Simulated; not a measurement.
# Te, a composed functional: a self-consistent calculation at fixed positions

Program: an electronic-structure code (development build), plane waves with its own PAW datasets. The system is an isolated atom, molecule or cluster in a periodic box.

## Input

Lengths are in Å, energies in eV and positions fractional. Keys for the starting density, mixing and convergence are left out.

```yaml
crystal:
  lattice:
    - [9.66244, 0.0, 0.0]
    - [0.0, 10.588732, 0.0]
    - [0.0, 0.0, 9.857524]
  atoms:
    - { symbol: Te, position: [0.839616, 0.745799, 0.864596] }
kpoints:
  mp_grid: { grid: [1, 1, 1], shift: [0.0, 0.0, 0.0] }
magnetization:
  spin_polarized: false
scf:
  occupations: { method: fermi_dirac }
  lower_state_search: "off"
hamiltonian:
  pseudopotentials: { kind: paw }
  xc: { exchange: r2scan, correlation: pbe }
basis:
  ecutwfc: 500
```

## Result

- Free energy: -6991.1410 eV per cell, -6991.1410 eV per atom (its zero depends on the PAW datasets)
- Energy extrapolated to zero smearing: -6990.9501 eV per cell
- Valence electrons: 16
- k-points at the start of the run: 1
- Spin: not polarised

Electrons near each atom are the smooth valence density's integral over a sphere (radii in Å: Te 1.40). The spheres may overlap, only waves up to 11 Å⁻¹ are summed, and the values aren't ionic charges.

| Atom | Electrons |
|---|---|
| Te 1 | 13.81 |

Long-wave Fourier components of the smooth valence density, as its integral over the cell times exp(-iG·r), in electrons:

| h k l | d, Å | Re | Im |
|---|---|---|---|
| 0 1 0 | 10.589 | -0.40 | 15.2 |
| 0 0 1 | 9.857 | 9.92 | 11.3 |
| 1 0 0 | 9.662 | 8.01 | 12.7 |
| 0 1 1 | 7.215 | -11.0 | 9.14 |
| 0 1 -1 | 7.215 | 10.5 | 9.71 |
| 1 1 0 | 7.137 | -12.3 | 7.29 |
| 1 -1 0 | 7.137 | 11.9 | -7.93 |
| 1 0 1 | 6.900 | -4.02 | 13.6 |
| 1 0 -1 | 6.900 | 14.0 | 2.21 |
| 1 1 1 | 5.781 | -12.8 | -4.16 |
| 1 1 -1 | 5.781 | -2.46 | 13.3 |
| 1 -1 1 | 5.781 | 13.0 | 3.48 |
| 1 -1 -1 | 5.781 | 1.75 | -13.4 |
| 0 2 0 | 5.294 | -13.1 | -0.69 |

This state isn't known to be the ground state.
